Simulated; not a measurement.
# Te2Ge4Si2Li, PBEsol: a self-consistent calculation at fixed positions

Program: an electronic-structure code (development build), plane waves with its own PAW datasets. The cell is a known structure type with other elements put in, at an estimated volume. It was generated, and needn't be a real material.

## Input

Lengths are in Å, energies in eV and positions fractional. Keys for the starting density, mixing and convergence are left out.

```yaml
crystal:
  lattice:
    - [4.193466, 0.0, 0.0]
    - [2.096733, -10.653783, 0.0]
    - [0.0, 0.0, -4.420222]
  atoms:
    - { symbol: Te, position: [0.16537, 0.66926, 0.0] }
    - { symbol: Te, position: [0.83463, 0.33074, 0.0] }
    - { symbol: Ge, position: [0.05651, 0.88698, 0.5] }
    - { symbol: Ge, position: [0.94349, 0.11302, 0.5] }
    - { symbol: Ge, position: [0.4433, 0.1134, 0.0] }
    - { symbol: Ge, position: [0.5567, 0.8866, 0.0] }
    - { symbol: Si, position: [0.28647, 0.42706, 0.5] }
    - { symbol: Si, position: [0.71353, 0.57294, 0.5] }
    - { symbol: Li, position: [0.0, 0.0, 0.0] }
kpoints:
  mp_grid: { grid: [5, 2, 4], shift: [0.5, 0.5, 0.0] }
magnetization:
  spin_polarized: false
scf:
  occupations: { method: fermi_dirac }
  lower_state_search: "off"
hamiltonian:
  pseudopotentials: { kind: paw }
  xc: pbesol
basis:
  ecutwfc: 420
```

## Result

- Free energy: -32258.7742 eV per cell, -3584.3082 eV per atom (its zero depends on the PAW datasets)
- Energy extrapolated to zero smearing: -32258.6929 eV per cell
- Valence electrons: 99
- k-points at the start of the run: 15
- Spin: not polarised

Electrons near each atom are the smooth valence density's integral over a sphere (radii in Å: Te 1.40, Ge 1.40, Si 1.40, Li 1.40). The spheres may overlap, only waves up to 11 Å⁻¹ are summed, and the values aren't ionic charges.

| Atom | Electrons |
|---|---|
| Te 1 | 13.94 |
| Te 2 | 13.94 |
| Ge 3 | 12.79 |
| Ge 4 | 12.79 |
| Ge 5 | 12.84 |
| Ge 6 | 12.84 |
| Si 7 | 2.85 |
| Si 8 | 2.85 |
| Li 9 | 3.57 |

Long-wave Fourier components of the smooth valence density, as its integral over the cell times exp(-iG·r), in electrons:

| h k l | d, Å | Re | Im |
|---|---|---|---|
| 0 1 0 | 10.654 | 22.4 | 0.00 |
| 0 2 0 | 5.327 | -1.04 | 0.00 |
| 0 0 1 | 4.420 | 22.3 | 0.00 |
| 1 0 0 | 4.114 | 13.2 | 0.00 |
| 1 1 0 | 4.114 | 13.2 | 0.00 |
| 0 1 1 | 4.083 | -5.64 | 0.00 |
| 0 1 -1 | 4.083 | -5.64 | 0.00 |
| 1 2 0 | 3.611 | -17.4 | 0.00 |
| 1 -1 0 | 3.611 | -17.4 | 0.00 |
| 0 3 0 | 3.551 | 0.36 | 0.00 |
| 0 2 1 | 3.402 | -10.7 | 0.00 |
| 0 2 -1 | 3.402 | -10.7 | 0.00 |
| 1 0 1 | 3.012 | -24.3 | 0.00 |
| 1 0 -1 | 3.012 | -24.3 | 0.00 |

This state isn't known to be the ground state.
